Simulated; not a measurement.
# La2Se4V2O2, PBE +U: a self-consistent calculation at fixed positions

Program: an electronic-structure code (development build), plane waves with its own PAW datasets. The cell is strained, with displaced atoms. It was generated, and needn't be a real material.

## Input

Lengths are in Å, energies in eV and positions fractional. Keys for the starting density, mixing and convergence are left out.

```yaml
crystal:
  lattice:
    - [0.006232, 3.902776, -0.012806]
    - [5.818468, -1.941995, 0.018737]
    - [0.010295, 0.027849, -8.47423]
  atoms:
    - { symbol: La, position: [0.317294, 0.452857, 0.792048] }
    - { symbol: La, position: [0.684165, 0.53237, 0.175861] }
    - { symbol: Se, position: [0.915147, 0.912055, 0.804742] }
    - { symbol: Se, position: [0.053091, 0.096881, 0.199586] }
    - { symbol: Se, position: [0.689652, 0.290275, 0.543393] }
    - { symbol: Se, position: [0.361154, 0.747449, 0.494443] }
    - { symbol: V, position: [0.490097, 0.041354, 0.991476] }
    - { symbol: V, position: [0.990859, 0.981065, 0.509195] }
    - { symbol: O, position: [0.669146, 0.314832, 0.932792] }
    - { symbol: O, position: [0.366584, 0.689618, 0.056681] }
kpoints:
  mp_grid: { grid: [5, 3, 2], shift: [0.5, 0.0, 0.5] }
magnetization:
  spin_polarized: true
scf:
  occupations: { method: fermi_dirac, width: 0.0107 }
hamiltonian:
  pseudopotentials: { kind: paw }
  xc: pbe
  hubbard:
    projectors: all-electron-ortho-atomic
    sites: [{ species: V, l: d, u_eff: 2.21 }]
basis:
  ecutwfc: 420
```

## Result

- Free energy: -41344.8137 eV per cell, -4134.4814 eV per atom (its zero depends on the PAW datasets)
- Energy extrapolated to zero smearing: -41344.8137 eV per cell
- Valence electrons: 124
- k-points at the start of the run: 15
- Spin: collinear
- Total spin moment of the cell: about 4.0 μB

Electrons near each atom are the smooth valence density's integral over a sphere (radii in Å: La 1.40, Se 1.40, V 1.40, O 0.95). The spheres may overlap, only waves up to 11 Å⁻¹ are summed, and the values aren't ionic charges. The spin moments are the program's own, from other spheres that don't overlap.

| Atom | Electrons | Spin moment, μB |
|---|---|---|
| La 1 | 8.32 | 0.01 |
| La 2 | 8.38 | 0.01 |
| Se 3 | 15.20 | -0.05 |
| Se 4 | 15.16 | -0.04 |
| Se 5 | 15.14 | -0.07 |
| Se 6 | 15.25 | -0.08 |
| V 7 | 12.94 | 1.25 |
| V 8 | 12.20 | 1.79 |
| O 9 | 5.89 | 0.00 |
| O 10 | 5.73 | 0.00 |

Long-wave Fourier components of the smooth valence density, as its integral over the cell times exp(-iG·r), in electrons:

| h k l | d, Å | Re | Im |
|---|---|---|---|
| 0 0 1 | 8.474 | -2.53 | 5.81 |
| 0 1 0 | 5.822 | 22.3 | -2.43 |
| 0 1 -1 | 4.800 | 4.86 | -4.57 |
| 0 1 1 | 4.796 | -1.07 | -4.52 |
| 0 0 2 | 4.237 | 21.9 | -6.91 |
| 1 0 0 | 3.704 | -0.56 | 4.83 |
| 1 -1 0 | 3.697 | 6.83 | 0.51 |
| 0 1 -2 | 3.427 | 10.1 | -0.74 |
| 0 1 2 | 3.424 | -3.06 | 5.94 |
| 1 0 1 | 3.401 | -13.2 | -2.37 |
| 1 -1 1 | 3.397 | 7.11 | -4.34 |
| 1 0 -1 | 3.386 | 1.45 | 1.41 |
| 1 -1 -1 | 3.380 | 3.86 | -0.90 |
| 0 2 0 | 2.911 | 3.81 | 3.07 |

This state isn't known to be the ground state.
